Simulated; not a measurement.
# AgGd, r2SCAN: a self-consistent calculation at fixed positions

Program: an electronic-structure code (development build), plane waves with its own PAW datasets. The cell is a crystal's, with a point defect. It was generated, and needn't be a real material.

## Input

Lengths are in Å, energies in eV and positions fractional. Keys for the starting density, mixing and convergence are left out.

```yaml
crystal:
  lattice:
    - [-0.102672, 3.621563, 0.025838]
    - [3.763175, -0.102672, 0.051432]
    - [1.766, 1.727168, -4.658454]
  atoms:
    - { symbol: Ag, position: [0.331606, 0.303081, 0.340881] }
    - { symbol: Gd, position: [0.005253, 0.01662, 0.975536] }
kpoints:
  mp_grid: { grid: [5, 5, 4], shift: [0.5, 0.5, 0.0] }
magnetization:
  spin_polarized: false
scf:
  occupations: { method: fermi_dirac }
  lower_state_search: standard
hamiltonian:
  pseudopotentials: { kind: paw }
  xc: r2scan
basis:
  ecutwfc: 500
```

## Result

- Free energy: -16942.0176 eV per cell, -8471.0088 eV per atom (its zero depends on the PAW datasets)
- Energy extrapolated to zero smearing: -16941.9522 eV per cell
- Valence electrons: 37
- k-points at the start of the run: 51
- Spin: not polarised

Electrons near each atom are the smooth valence density's integral over a sphere (radii in Å: Ag 1.40, Gd 1.40). The spheres may overlap, only waves up to 11 Å⁻¹ are summed, and the values aren't ionic charges.

| Atom | Electrons |
|---|---|
| Ag 1 | 18.07 |
| Gd 2 | 15.80 |

Long-wave Fourier components of the smooth valence density, as its integral over the cell times exp(-iG·r), in electrons:

| h k l | d, Å | Re | Im |
|---|---|---|---|
| 0 0 1 | 4.695 | 5.10 | -11.3 |
| 0 1 0 | 3.523 | 7.17 | -14.4 |
| 0 1 1 | 3.456 | 3.07 | 11.4 |
| 1 0 0 | 3.393 | 4.78 | -12.3 |
| 1 0 1 | 3.358 | 4.97 | 13.4 |
| 1 -1 0 | 2.682 | 20.9 | -1.37 |
| 1 1 1 | 2.536 | 19.9 | 1.84 |
| 0 1 -1 | 2.439 | 18.7 | 0.20 |
| 1 0 -1 | 2.385 | 18.6 | -1.03 |
| 0 1 2 | 2.373 | 18.4 | 2.74 |
| 1 0 2 | 2.349 | 18.1 | 1.47 |
| 0 0 2 | 2.348 | 3.76 | 11.6 |
| 1 -1 1 | 2.338 | 1.26 | -5.45 |
| 1 -1 -1 | 2.320 | 4.43 | 8.49 |

This state isn't known to be the ground state.
